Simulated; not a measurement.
# Cr2Gd4F8, a composed functional: a self-consistent calculation at fixed positions

Program: an electronic-structure code (development build), plane waves with its own PAW datasets. The cell is a known structure type with other elements put in, at an estimated volume. It was generated, and needn't be a real material.

## Input

Lengths are in Å, energies in eV and positions fractional. Keys for the starting density, mixing and convergence are left out.

```yaml
crystal:
  lattice:
    - [3.504428, 0.0, 0.0]
    - [0.0, 9.995157, 0.0]
    - [-0.29483, 0.0, 5.922348]
  atoms:
    - { symbol: Cr, position: [0.0, 0.0, 0.0] }
    - { symbol: Cr, position: [0.0, 0.5, 0.5] }
    - { symbol: Gd, position: [0.5128, 0.1826, 0.4272] }
    - { symbol: Gd, position: [0.4872, 0.6826, 0.0728] }
    - { symbol: Gd, position: [0.4872, 0.8174, 0.5728] }
    - { symbol: Gd, position: [0.5128, 0.3174, 0.9272] }
    - { symbol: F, position: [0.5627, 0.4507, 0.2619] }
    - { symbol: F, position: [0.4373, 0.9507, 0.2381] }
    - { symbol: F, position: [0.4373, 0.5493, 0.7381] }
    - { symbol: F, position: [0.5627, 0.0493, 0.7619] }
    - { symbol: F, position: [0.0061, 0.1922, 0.1367] }
    - { symbol: F, position: [0.9939, 0.6922, 0.3633] }
    - { symbol: F, position: [0.9939, 0.8078, 0.8633] }
    - { symbol: F, position: [0.0061, 0.3078, 0.6367] }
kpoints:
  mp_grid: { grid: [5, 2, 3], shift: [0.0, 0.0, 0.5] }
magnetization:
  spin_polarized: false
scf:
  occupations: { method: fermi_dirac }
  lower_state_search: "off"
hamiltonian:
  pseudopotentials: { kind: paw }
  xc: { exchange: b88, correlation: none }
basis:
  ecutwfc: 420
```

## Result

- Free energy: -50145.2362 eV per cell, -3581.8026 eV per atom (its zero depends on the PAW datasets)
- Energy extrapolated to zero smearing: -50144.4542 eV per cell
- Valence electrons: 156
- k-points at the start of the run: 16
- Spin: not polarised

Electrons near each atom are the smooth valence density's integral over a sphere (radii in Å: Cr 1.40, Gd 1.40, F 0.96). The spheres may overlap, only waves up to 11 Å⁻¹ are summed, and the values aren't ionic charges.

| Atom | Electrons |
|---|---|
| Cr 1 | 13.29 |
| Cr 2 | 13.29 |
| Gd 3 | 15.98 |
| Gd 4 | 15.98 |
| Gd 5 | 15.98 |
| Gd 6 | 15.98 |
| F 7 | 6.72 |
| F 8 | 6.72 |
| F 9 | 6.72 |
| F 10 | 6.72 |
| F 11 | 6.76 |
| F 12 | 6.76 |
| F 13 | 6.76 |
| F 14 | 6.76 |

Long-wave Fourier components of the smooth valence density, as its integral over the cell times exp(-iG·r), in electrons:

| h k l | d, Å | Re | Im |
|---|---|---|---|
| 0 1 1 | 5.095 | 10.3 | 0.00 |
| 0 1 -1 | 5.095 | 10.3 | 0.00 |
| 0 2 0 | 4.998 | -12.4 | 0.00 |
| 0 2 1 | 3.819 | -14.7 | 0.00 |
| 0 2 -1 | 3.819 | 14.7 | 0.00 |
| 1 0 0 | 3.500 | -25.0 | 0.00 |
| 1 1 0 | 3.303 | 5.19 | 0.00 |
| 1 -1 0 | 3.303 | -5.19 | 0.00 |
| 0 0 2 | 2.961 | 19.8 | 0.00 |
| 1 1 -1 | 2.944 | 44.9 | 0.00 |
| 1 -1 -1 | 2.944 | 44.9 | 0.00 |
| 0 3 1 | 2.904 | 42.5 | 0.00 |
| 0 3 -1 | 2.904 | 42.5 | 0.00 |
| 1 2 0 | 2.867 | 13.8 | 0.00 |

This state isn't known to be the ground state.
